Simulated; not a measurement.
# As8Br2O12K2, r2SCAN: a self-consistent calculation at fixed positions

Program: an electronic-structure code (development build), plane waves with its own PAW datasets. The cell is a slab in vacuum. It was generated, and needn't be a real material.

## Input

Lengths are in Å, energies in eV and positions fractional. Keys for the starting density, mixing and convergence are left out.

```yaml
crystal:
  lattice:
    - [9.467069, 0.0, 0.0]
    - [0.096916, -5.353673, 0.0]
    - [0.0, 0.0, 21.586238]
  atoms:
    - { symbol: As, position: [0.221236, 0.721103, 0.159261] }
    - { symbol: As, position: [0.244597, 0.224553, 0.363285] }
    - { symbol: As, position: [0.209428, 0.709019, 0.018399] }
    - { symbol: As, position: [0.226292, 0.222358, 0.226405] }
    - { symbol: As, position: [0.80768, 0.708784, 0.154116] }
    - { symbol: As, position: [0.822491, 0.220442, 0.366727] }
    - { symbol: As, position: [0.793379, 0.712772, 0.013009] }
    - { symbol: As, position: [0.814554, 0.215537, 0.226708] }
    - { symbol: Br, position: [0.011066, 0.208236, 0.084935] }
    - { symbol: Br, position: [0.029463, 0.730149, 0.294375] }
    - { symbol: O, position: [0.344497, 0.967662, 0.190448] }
    - { symbol: O, position: [0.363898, 0.47281, 0.3966] }
    - { symbol: O, position: [0.333143, 0.461505, 0.191539] }
    - { symbol: O, position: [0.360727, 0.972846, 0.400462] }
    - { symbol: O, position: [0.325659, 0.711099, 0.088493] }
    - { symbol: O, position: [0.351387, 0.229335, 0.294702] }
    - { symbol: O, position: [0.697329, 0.709862, 0.085266] }
    - { symbol: O, position: [0.714722, 0.222284, 0.295279] }
    - { symbol: O, position: [0.702496, 0.474644, 0.190922] }
    - { symbol: O, position: [0.72534, 0.978156, 0.396326] }
    - { symbol: O, position: [0.699852, 0.965519, 0.192601] }
    - { symbol: O, position: [0.724889, 0.486917, 0.399219] }
    - { symbol: K, position: [0.512303, 0.211294, 0.087892] }
    - { symbol: K, position: [0.530866, 0.716486, 0.293521] }
kpoints:
  mp_grid: { grid: [2, 4, 1], shift: [0.5, 0.0, 0.0] }
magnetization:
  spin_polarized: false
scf:
  occupations: { method: fermi_dirac, width: 0.1085 }
  lower_state_search: "off"
hamiltonian:
  pseudopotentials: { kind: paw }
  xc: r2scan
basis:
  ecutwfc: 500
```

## Result

- Free energy: -54394.8896 eV per cell, -2266.4537 eV per atom (its zero depends on the PAW datasets)
- Energy extrapolated to zero smearing: -54394.4967 eV per cell
- Valence electrons: 224
- k-points at the start of the run: 4
- Spin: not polarised

Electrons near each atom are the smooth valence density's integral over a sphere (radii in Å: As 1.40, Br 1.40, O 0.95, K 1.40). The spheres may overlap, only waves up to 11 Å⁻¹ are summed, and the values aren't ionic charges.

| Atom | Electrons |
|---|---|
| As 1 | 14.65 |
| As 2 | 14.63 |
| As 3 | 13.81 |
| As 4 | 14.63 |
| As 5 | 14.83 |
| As 6 | 15.02 |
| As 7 | 13.97 |
| As 8 | 14.80 |
| Br 9 | 5.97 |
| Br 10 | 6.00 |
| O 11 | 5.67 |
| O 12 | 5.37 |
| O 13 | 5.75 |
| O 14 | 5.37 |
| O 15 | 5.71 |
| O 16 | 5.73 |
| O 17 | 5.76 |
| O 18 | 5.78 |
| O 19 | 5.75 |
| O 20 | 5.53 |
| O 21 | 5.70 |
| O 22 | 5.43 |
| K 23 | 7.77 |
| K 24 | 7.78 |

Long-wave Fourier components of the smooth valence density, as its integral over the cell times exp(-iG·r), in electrons:

| h k l | d, Å | Re | Im |
|---|---|---|---|
| 0 0 1 | 21.586 | 35.8 | -157 |
| 0 0 2 | 10.793 | -34.9 | -14.8 |
| 1 0 0 | 9.466 | -2.80 | 2.70 |
| 1 0 1 | 8.669 | 9.75 | 3.78 |
| 1 0 -1 | 8.669 | 8.07 | -6.04 |
| 0 0 3 | 7.195 | 14.6 | -23.4 |
| 1 0 2 | 7.117 | 1.30 | -2.40 |
| 1 0 -2 | 7.117 | 6.10 | 5.89 |
| 1 0 3 | 5.728 | 5.23 | 6.78 |
| 1 0 -3 | 5.728 | 1.49 | -4.11 |
| 0 0 4 | 5.397 | -16.8 | 9.90 |
| 0 1 0 | 5.354 | -2.62 | 0.32 |
| 0 1 1 | 5.196 | -30.1 | 46.6 |
| 0 1 -1 | 5.196 | 8.27 | 51.8 |

This state isn't known to be the ground state.
